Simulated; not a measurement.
# N2Au2Ca6, a composed functional: a self-consistent calculation at fixed positions

Program: an electronic-structure code (development build), plane waves with its own PAW datasets. The cell is strained, with displaced atoms. It was generated, and needn't be a real material.

## Input

Lengths are in Å, energies in eV and positions fractional. Keys for the starting density, mixing and convergence are left out.

```yaml
crystal:
  lattice:
    - [9.333606, -0.062079, -0.004954]
    - [-0.03104, 4.828954, 0.03716]
    - [-0.002477, 0.03716, 4.823442]
  atoms:
    - { symbol: "N", position: [0.259445, 0.479717, 0.487564] }
    - { symbol: "N", position: [0.753883, 0.493773, 0.476045] }
    - { symbol: Au, position: [3.3e-05, 0.994756, 0.967495] }
    - { symbol: Au, position: [0.481058, 0.992953, 0.995478] }
    - { symbol: Ca, position: [0.003739, 0.482007, 0.505164] }
    - { symbol: Ca, position: [0.509154, 0.471945, 0.449757] }
    - { symbol: Ca, position: [0.244895, 0.003717, 0.486391] }
    - { symbol: Ca, position: [0.744013, 0.97676, 0.542241] }
    - { symbol: Ca, position: [0.229465, 0.509482, 0.981359] }
    - { symbol: Ca, position: [0.751087, 0.531402, 0.971778] }
kpoints:
  mp_grid: { grid: [2, 4, 4], shift: [0.0, 0.0, 0.5] }
magnetization:
  spin_polarized: false
scf:
  occupations: { method: gaussian, width: 0.0436 }
  lower_state_search: "off"
hamiltonian:
  pseudopotentials: { kind: paw }
  xc: { exchange: r2scan, correlation: pbesol }
basis:
  ecutwfc: 500
```

## Result

- Free energy: -38084.7308 eV per cell, -3808.4731 eV per atom (its zero depends on the PAW datasets)
- Energy extrapolated to zero smearing: -38084.7260 eV per cell
- Valence electrons: 108
- k-points at the start of the run: 16
- Spin: not polarised

Electrons near each atom are the smooth valence density's integral over a sphere (radii in Å: N 1.02, Au 1.40, Ca 1.40). The spheres may overlap, only waves up to 11 Å⁻¹ are summed, and the values aren't ionic charges.

| Atom | Electrons |
|---|---|
| N 1 | 4.85 |
| N 2 | 4.87 |
| Au 3 | 17.85 |
| Au 4 | 17.82 |
| Ca 5 | 8.59 |
| Ca 6 | 8.61 |
| Ca 7 | 8.56 |
| Ca 8 | 8.54 |
| Ca 9 | 8.53 |
| Ca 10 | 8.54 |

Long-wave Fourier components of the smooth valence density, as the integral over the cell of the density times exp(-iG·r), in electrons:

| h k l | d, Å | Re | Im |
|---|---|---|---|
| 1 0 0 | 9.333 | 1.19 | -1.78 |
| 0 1 0 | 4.828 | 7.19 | 1.12 |
| 0 0 1 | 4.823 | 7.09 | 4.04 |
| 2 0 0 | 4.667 | 6.77 | 0.40 |
| 1 -1 0 | 4.311 | 1.64 | -2.40 |
| 1 0 -1 | 4.286 | 3.03 | -6.86 |
| 1 0 1 | 4.283 | -1.78 | 3.39 |
| 1 1 0 | 4.266 | -3.28 | -1.74 |
| 0 1 1 | 3.439 | 20.6 | 9.20 |
| 0 1 -1 | 3.386 | 22.4 | -0.69 |
| 2 -1 0 | 3.378 | 21.2 | 6.38 |
| 2 0 -1 | 3.355 | 21.1 | 3.32 |
| 2 0 1 | 3.352 | 21.2 | 2.04 |
| 2 1 0 | 3.334 | 20.8 | 1.57 |

This state isn't known to be the ground state.
